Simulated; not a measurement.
# Au2Rb2I6, r2SCAN: a self-consistent calculation at fixed positions

Program: an electronic-structure code (development build), plane waves with its own PAW datasets. The cell is a slab in vacuum. It was generated, and needn't be a real material.

## Input

Lengths are in Å, energies in eV and positions fractional. Keys for the starting density, mixing and convergence are left out.

```yaml
crystal:
  lattice:
    - [7.946509, 0.0, 0.0]
    - [4.169213, -6.882509, 0.0]
    - [0.0, 0.0, 23.93658533]
  atoms:
    - { symbol: Au, position: [0.238229, 0.202053, 0.56628542] }
    - { symbol: Au, position: [0.544693, 0.585984, 0.40914045] }
    - { symbol: Rb, position: [0.893818, 0.882362, 0.49895283] }
    - { symbol: Rb, position: [0.534581, 0.566164, 0.64489505] }
    - { symbol: I, position: [0.094916, 0.524539, 0.62636363] }
    - { symbol: I, position: [0.927139, 0.36958, 0.50053404] }
    - { symbol: I, position: [0.358308, 0.864529, 0.50148353] }
    - { symbol: I, position: [0.568106, 0.095036, 0.61483128] }
    - { symbol: I, position: [0.736853, 0.783124, 0.35510495] }
    - { symbol: I, position: [0.332567, 0.414069, 0.45497521] }
kpoints:
  mp_grid: { grid: [3, 3, 1], shift: [0.5, 0.0, 0.0] }
magnetization:
  spin_polarized: false
scf:
  occupations: { method: fermi_dirac, width: 0.012 }
  lower_state_search: "off"
hamiltonian:
  pseudopotentials: { kind: paw }
  xc: r2scan
efield:
  axis: 3
  dipole_correction: true
basis:
  ecutwfc: 500
```

## Result

- Free energy: -78056.4221 eV per cell, -7805.6422 eV per atom (its zero depends on the PAW datasets)
- Energy extrapolated to zero smearing: -78056.4221 eV per cell
- Valence electrons: 158
- k-points at the start of the run: 5
- Spin: not polarised

Electrons near each atom are the smooth valence density's integral over a sphere (radii in Å: Au 1.40, Rb 1.40, I 1.40). The spheres may overlap, only waves up to 11 Å⁻¹ are summed, and the values aren't ionic charges.

| Atom | Electrons |
|---|---|
| Au 1 | 17.88 |
| Au 2 | 17.58 |
| Rb 3 | 7.45 |
| Rb 4 | 7.43 |
| I 5 | 15.13 |
| I 6 | 15.07 |
| I 7 | 15.03 |
| I 8 | 15.16 |
| I 9 | 15.00 |
| I 10 | 15.03 |

Long-wave Fourier components of the smooth valence density, as the integral over the cell of the density times exp(-iG·r), in electrons:

| h k l | d, Å | Re | Im |
|---|---|---|---|
| 0 0 1 | 23.937 | -132 | 9.54 |
| 0 0 2 | 11.968 | 70.6 | -13.2 |
| 0 0 3 | 7.979 | -10.8 | 8.69 |
| 1 1 0 | 6.966 | -33.8 | -4.67 |
| 0 1 0 | 6.883 | -23.6 | 1.57 |
| 1 0 0 | 6.797 | -22.5 | -11.5 |
| 1 1 1 | 6.689 | 14.1 | -1.01 |
| 1 1 -1 | 6.689 | 35.9 | 17.5 |
| 0 1 1 | 6.614 | 40.8 | 7.00 |
| 0 1 -1 | 6.614 | -4.08 | 0.08 |
| 1 0 1 | 6.538 | 35.0 | 22.2 |
| 1 0 -1 | 6.538 | -1.70 | 9.02 |
| 1 1 2 | 6.021 | 10.1 | 3.87 |
| 1 1 -2 | 6.021 | -19.9 | -36.6 |

This state isn't known to be the ground state.
